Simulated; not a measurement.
# Cd4Ge4Li8S16Se, a composed functional: a self-consistent calculation at fixed positions

Program: an electronic-structure code (development build), plane waves with its own PAW datasets. The cell is a crystal's, with a point defect. It was generated, and needn't be a real material. It carries a charge of +2 e.

## Input

Lengths are in Å, energies in eV and positions fractional. Keys for the starting density, mixing and convergence are left out.

```yaml
crystal:
  lattice:
    - [7.944612, 0.032729, -0.050206]
    - [-0.012351, 7.059544, 6.588399]
    - [-0.0703, -7.082671, 6.613273]
  atoms:
    - { symbol: Cd, position: [0.976646, 0.119314, 0.278309] }
    - { symbol: Cd, position: [0.017159, 0.599901, 0.739863] }
    - { symbol: Cd, position: [0.479712, 0.528936, 0.332536] }
    - { symbol: Cd, position: [0.503005, 0.017025, 0.836318] }
    - { symbol: Ge, position: [0.533482, 0.097335, 0.257272] }
    - { symbol: Ge, position: [0.533506, 0.586664, 0.775138] }
    - { symbol: Ge, position: [0.014586, 0.502122, 0.323279] }
    - { symbol: Ge, position: [0.986693, 0.027281, 0.837504] }
    - { symbol: Li, position: [0.772842, 0.772612, 0.107776] }
    - { symbol: Li, position: [0.734282, 0.253098, 0.588165] }
    - { symbol: Li, position: [0.726503, 0.328284, 0.011633] }
    - { symbol: Li, position: [0.710712, 0.836279, 0.53629] }
    - { symbol: Li, position: [0.241332, 0.761486, 0.088935] }
    - { symbol: Li, position: [0.261066, 0.261267, 0.613661] }
    - { symbol: Li, position: [0.210451, 0.330894, 0.044766] }
    - { symbol: Li, position: [0.266981, 0.879892, 0.464888] }
    - { symbol: S, position: [0.000965, 0.306282, 0.472764] }
    - { symbol: S, position: [0.001531, 0.791249, 0.957715] }
    - { symbol: S, position: [0.541258, 0.199375, 0.023507] }
    - { symbol: S, position: [0.515644, 0.73071, 0.574473] }
    - { symbol: S, position: [0.754699, 0.977643, 0.332686] }
    - { symbol: S, position: [0.714933, 0.452516, 0.793221] }
    - { symbol: S, position: [0.762549, 0.551171, 0.208057] }
    - { symbol: S, position: [0.76475, 0.038115, 0.723818] }
    - { symbol: S, position: [0.236779, 0.965935, 0.294171] }
    - { symbol: S, position: [0.239231, 0.487391, 0.806388] }
    - { symbol: S, position: [0.239277, 0.567796, 0.230513] }
    - { symbol: S, position: [0.19487, 0.024689, 0.708682] }
    - { symbol: S, position: [0.505045, 0.276531, 0.423678] }
    - { symbol: S, position: [0.490195, 0.75268, 0.921154] }
    - { symbol: S, position: [0.98839, 0.206203, 0.998901] }
    - { symbol: S, position: [0.010462, 0.712002, 0.502682] }
    - { symbol: Se, position: [0.250459, 0.570083, 0.6002] }
kpoints:
  mp_grid: { grid: [3, 2, 2], shift: [0.0, 0.0, 0.5] }
magnetization:
  spin_polarized: false
scf:
  occupations: { method: fermi_dirac }
  lower_state_search: "off"
hamiltonian:
  pseudopotentials: { kind: paw }
  xc:
    exchange: { pbe: { weight: 1.0, kappa: 0.68, mu: 0.1651 } }
    correlation: { pbe: { weight: 1.0, beta: 0.0309 } }
total_charge: 2
basis:
  ecutwfc: 420
```

## Result

- Free energy: -71464.0184 eV per cell, -2165.5763 eV per atom (its zero depends on the PAW datasets)
- Energy extrapolated to zero smearing: -71463.9425 eV per cell
- Valence electrons: 270
- k-points at the start of the run: 6
- Spin: not polarised

Electrons near each atom are the smooth valence density's integral over a sphere (radii in Å: Cd 1.40, Ge 1.40, Li 1.40, S 1.32, Se 1.40). The spheres may overlap, only waves up to 11 Å⁻¹ are summed, and the values aren't ionic charges.

| Atom | Electrons |
|---|---|
| Cd 1 | 18.78 |
| Cd 2 | 19.00 |
| Cd 3 | 18.85 |
| Cd 4 | 18.72 |
| Ge 5 | 12.78 |
| Ge 6 | 13.51 |
| Ge 7 | 12.95 |
| Ge 8 | 13.39 |
| Li 9 | 2.64 |
| Li 10 | 2.67 |
| Li 11 | 3.31 |
| Li 12 | 3.24 |
| Li 13 | 2.78 |
| Li 14 | 2.53 |
| Li 15 | 2.68 |
| Li 16 | 3.20 |
| S 17 | 5.21 |
| S 18 | 5.19 |
| S 19 | 5.30 |
| S 20 | 5.30 |
| S 21 | 5.37 |
| S 22 | 5.53 |
| S 23 | 5.23 |
| S 24 | 5.54 |
| S 25 | 5.26 |
| S 26 | 5.53 |
| S 27 | 5.59 |
| S 28 | 5.40 |
| S 29 | 5.28 |
| S 30 | 5.39 |
| S 31 | 5.34 |
| S 32 | 5.17 |
| Se 33 | 15.21 |

Long-wave Fourier components of the smooth valence density, as the integral over the cell of the density times exp(-iG·r), in electrons:

| h k l | d, Å | Re | Im |
|---|---|---|---|
| 0 0 1 | 9.666 | -14.5 | 10.1 |
| 0 1 0 | 9.633 | -13.8 | 4.95 |
| 1 0 0 | 7.944 | 2.87 | -8.97 |
| 0 1 -1 | 7.071 | 60.2 | -4.05 |
| 0 1 1 | 6.600 | 0.62 | -9.34 |
| 1 0 -1 | 6.182 | -11.2 | 16.0 |
| 1 -1 0 | 6.140 | -13.4 | 25.4 |
| 1 1 0 | 6.118 | 14.1 | 17.2 |
| 1 0 1 | 6.093 | 2.66 | 12.7 |
| 1 1 -1 | 5.303 | 1.97 | 2.44 |
| 1 -1 1 | 5.260 | 3.47 | -25.3 |
| 1 -1 -1 | 5.108 | -2.83 | -2.33 |
| 1 1 1 | 5.046 | -13.7 | -21.4 |
| 0 0 2 | 4.833 | -68.7 | 45.1 |

This state isn't known to be the ground state.
